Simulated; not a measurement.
# F4Cu4O4H4, r2SCAN: a self-consistent calculation at fixed positions

Program: an electronic-structure code (development build), plane waves with its own PAW datasets. The cell is strained, with displaced atoms. It was generated, and needn't be a real material.

## Input

Lengths are in Å, energies in eV and positions fractional. Keys for the starting density, mixing and convergence are left out.

```yaml
crystal:
  lattice:
    - [5.22709, -0.043856, 0.027399]
    - [-0.05275, 6.142743, 0.016223]
    - [-1.922723, 0.028228, 4.344654]
  atoms:
    - { symbol: F, position: [0.384516, 0.394097, 0.75014] }
    - { symbol: F, position: [0.13194, 0.885139, 0.256877] }
    - { symbol: F, position: [0.638212, 0.613621, 0.278415] }
    - { symbol: F, position: [0.874633, 0.114978, 0.737031] }
    - { symbol: Cu, position: [0.261037, 0.122251, 0.992973] }
    - { symbol: Cu, position: [0.249328, 0.630985, 0.01424] }
    - { symbol: Cu, position: [0.733986, 0.885155, 0.016102] }
    - { symbol: Cu, position: [0.754319, 0.374012, 0.990902] }
    - { symbol: O, position: [0.158586, 0.356556, 0.178337] }
    - { symbol: O, position: [0.342071, 0.868171, 0.820948] }
    - { symbol: O, position: [0.848075, 0.638787, 0.828999] }
    - { symbol: O, position: [0.651611, 0.133848, 0.174897] }
    - { symbol: H, position: [0.210168, 0.353874, 0.393919] }
    - { symbol: H, position: [0.296907, 0.860634, 0.621999] }
    - { symbol: H, position: [0.799241, 0.626771, 0.615098] }
    - { symbol: H, position: [0.730706, 0.136853, 0.38501] }
kpoints:
  mp_grid: { grid: [4, 3, 4], shift: [0.5, 0.0, 0.5] }
magnetization:
  spin_polarized: false
scf:
  occupations: { method: fermi_dirac, width: 0.0227 }
  lower_state_search: "off"
hamiltonian:
  pseudopotentials: { kind: paw }
  xc: r2scan
basis:
  ecutwfc: 500
```

## Result

- Free energy: -32097.7995 eV per cell, -2006.1125 eV per atom (its zero depends on the PAW datasets)
- Energy extrapolated to zero smearing: -32097.7926 eV per cell
- Valence electrons: 132
- k-points at the start of the run: 24
- Spin: not polarised

Electrons near each atom are the smooth valence density's integral over a sphere (radii in Å: F 0.96, Cu 1.40, O 0.95, H 0.66). The spheres may overlap, only waves up to 11 Å⁻¹ are summed, and the values aren't ionic charges.

| Atom | Electrons |
|---|---|
| F 1 | 6.80 |
| F 2 | 6.78 |
| F 3 | 6.77 |
| F 4 | 6.78 |
| Cu 5 | 19.48 |
| Cu 6 | 19.27 |
| Cu 7 | 19.36 |
| Cu 8 | 19.47 |
| O 9 | 5.94 |
| O 10 | 6.05 |
| O 11 | 5.94 |
| O 12 | 6.03 |
| H 13 | 1.12 |
| H 14 | 1.33 |
| H 15 | 1.14 |
| H 16 | 1.22 |

Long-wave Fourier components of the smooth valence density, as its integral over the cell times exp(-iG·r), in electrons:

| h k l | d, Å | Re | Im |
|---|---|---|---|
| 0 1 0 | 6.142 | 1.68 | -0.15 |
| 1 0 0 | 4.791 | -2.32 | 0.18 |
| 0 0 1 | 4.355 | 71.0 | -1.37 |
| 1 0 -1 | 4.153 | -1.94 | -0.72 |
| 1 -1 0 | 3.802 | 1.24 | -0.26 |
| 1 1 0 | 3.753 | 4.21 | -0.78 |
| 0 1 1 | 3.562 | 5.63 | -1.35 |
| 0 1 -1 | 3.543 | -2.25 | -0.12 |
| 1 -1 -1 | 3.468 | -8.30 | 0.30 |
| 1 1 -1 | 3.414 | -5.29 | -0.80 |
| 0 2 0 | 3.071 | 1.57 | -0.25 |
| 1 0 1 | 2.725 | -1.84 | -0.97 |
| 1 -2 0 | 2.601 | 23.5 | 2.91 |
| 2 0 -1 | 2.579 | -20.4 | -2.62 |

This state isn't known to be the ground state.
